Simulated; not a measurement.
# Ge2Mn2Ca, PBE: a self-consistent calculation at fixed positions

Program: an electronic-structure code (development build), plane waves with its own PAW datasets. The cell matches entry 7222693 of the Crystallography Open Database, at 1.025 times its volume per atom.

## Input

Lengths are in Å, energies in eV and positions fractional. Keys for the starting density, mixing and convergence are left out.

```yaml
crystal:
  lattice:
    - [0.0, 4.204151, 0.0]
    - [4.204151, 0.0, 0.0]
    - [2.102076, 2.102076, -5.484552]
  atoms:
    - { symbol: Ge, position: [0.381, 0.381, 0.238] }
    - { symbol: Ge, position: [0.619, 0.619, 0.762] }
    - { symbol: Mn, position: [0.75, 0.25, 0.5] }
    - { symbol: Mn, position: [0.25, 0.75, 0.5] }
    - { symbol: Ca, position: [0.0, 0.0, 0.0] }
kpoints:
  mp_grid: { grid: [5, 5, 4], shift: [0.5, 0.5, 0.5] }
magnetization:
  spin_polarized: false
scf:
  occupations: { method: fermi_dirac }
  lower_state_search: "off"
hamiltonian:
  pseudopotentials: { kind: paw }
  xc: pbe
basis:
  ecutwfc: 420
```

## Result

- Free energy: -18204.6944 eV per cell, -3640.9389 eV per atom (its zero depends on the PAW datasets)
- Energy extrapolated to zero smearing: -18204.5428 eV per cell
- Valence electrons: 68
- k-points at the start of the run: 30
- Spin: not polarised

Electrons near each atom are the smooth valence density's integral over a sphere (radii in Å: Ge 1.40, Mn 1.40, Ca 1.40). The spheres may overlap, only waves up to 11 Å⁻¹ are summed, and the values aren't ionic charges.

| Atom | Electrons |
|---|---|
| Ge 1 | 13.10 |
| Ge 2 | 13.10 |
| Mn 3 | 14.41 |
| Mn 4 | 14.41 |
| Ca 5 | 8.42 |

Long-wave Fourier components of the smooth valence density, as its integral over the cell times exp(-iG·r), in electrons:

| h k l | d, Å | Re | Im |
|---|---|---|---|
| 0 0 1 | 5.485 | -16.8 | 0.00 |
| 0 1 0 | 3.926 | -9.40 | 0.00 |
| 0 1 1 | 3.926 | -9.40 | 0.00 |
| 1 0 0 | 3.926 | -9.40 | 0.00 |
| 1 0 1 | 3.926 | -9.40 | 0.00 |
| 1 1 1 | 2.973 | 4.13 | 0.00 |
| 1 -1 0 | 2.973 | 4.13 | 0.00 |
| 0 1 2 | 2.759 | 16.6 | 0.00 |
| 0 1 -1 | 2.759 | 16.6 | 0.00 |
| 1 0 2 | 2.759 | 16.6 | 0.00 |
| 1 0 -1 | 2.759 | 16.6 | 0.00 |
| 0 0 2 | 2.742 | 6.44 | 0.00 |
| 1 1 0 | 2.614 | 25.1 | 0.00 |
| 1 1 2 | 2.614 | 25.1 | 0.00 |

This state isn't known to be the ground state.
